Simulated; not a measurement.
# Nb3Ge6, LDA with spin-orbit coupling: a self-consistent calculation at fixed positions

Program: an electronic-structure code (development build), plane waves with its own PAW datasets. The cell is a crystal's, with a point defect. It was generated, and needn't be a real material.

## Input

Lengths are in Å, energies in eV and positions fractional. Keys for the starting density, mixing and convergence are left out.

```yaml
crystal:
  lattice:
    - [2.629382, 4.453696, -0.026943]
    - [-2.315152, 4.272275, -0.022608]
    - [-0.005919, -0.039065, 6.62874]
  atoms:
    - { symbol: Nb, position: [0.457211, 0.51023, 0.492209] }
    - { symbol: Nb, position: [0.519972, 0.998734, 0.826355] }
    - { symbol: Ge, position: [0.0385, 0.472978, 0.175698] }
    - { symbol: Ge, position: [0.139682, 0.194693, 0.502511] }
    - { symbol: Ge, position: [0.854981, 0.294268, 0.839917] }
    - { symbol: Ge, position: [0.610142, 0.224095, 0.17023] }
    - { symbol: Ge, position: [0.848148, 0.820332, 0.477769] }
    - { symbol: Ge, position: [0.178943, 0.665003, 0.82321] }
    - { symbol: Nb, position: [0.346174, 0.823026, 0.149233] }
kpoints:
  mp_grid: { grid: [4, 4, 3], shift: [0.5, 0.5, 0.0] }
magnetization:
  noncollinear: true
  spin_orbit: true
scf:
  occupations: { method: fermi_dirac }
hamiltonian:
  pseudopotentials: { kind: paw_fr }
  xc: lda
basis:
  ecutwfc: 420
```

## Result

- Free energy: -38624.3847 eV per cell, -4291.5983 eV per atom (its zero depends on the PAW datasets)
- Energy extrapolated to zero smearing: -38624.2988 eV per cell
- Valence electrons: 123
- k-points at the start of the run: 24
- Spin: spinor wavefunctions, with every site's spin moment under 0.01 μB

Electrons near each atom are the smooth valence density's integral over a sphere (radii in Å: Nb 1.40, Ge 1.40). The spheres may overlap, only waves up to 11 Å⁻¹ are summed, and the values aren't ionic charges.

| Atom | Electrons |
|---|---|
| Nb 1 | 11.64 |
| Nb 2 | 11.49 |
| Ge 3 | 13.26 |
| Ge 4 | 13.30 |
| Ge 5 | 13.14 |
| Ge 6 | 13.48 |
| Ge 7 | 13.23 |
| Ge 8 | 13.34 |
| Nb 9 | 11.66 |

Long-wave Fourier components of the smooth valence density, as the integral over the cell of the density times exp(-iG·r), in electrons:

| h k l | d, Å | Re | Im |
|---|---|---|---|
| 0 0 1 | 6.628 | -0.43 | -1.57 |
| 1 0 0 | 4.434 | 4.46 | -5.33 |
| 1 1 0 | 4.354 | 0.55 | 5.97 |
| 0 1 0 | 4.166 | -5.44 | -5.78 |
| 1 0 -1 | 3.697 | -5.41 | -3.21 |
| 1 0 1 | 3.674 | -5.29 | 4.48 |
| 1 1 -1 | 3.659 | 2.02 | -6.57 |
| 1 1 1 | 3.620 | 7.92 | 3.86 |
| 0 1 -1 | 3.534 | 1.02 | -7.51 |
| 0 1 1 | 3.520 | -5.14 | 1.67 |
| 0 0 2 | 3.314 | -1.16 | 2.75 |
| 1 0 -2 | 2.663 | 7.46 | -6.40 |
| 1 1 -2 | 2.652 | -2.84 | -8.22 |
| 1 0 2 | 2.646 | -0.84 | 5.66 |

This state isn't known to be the ground state.
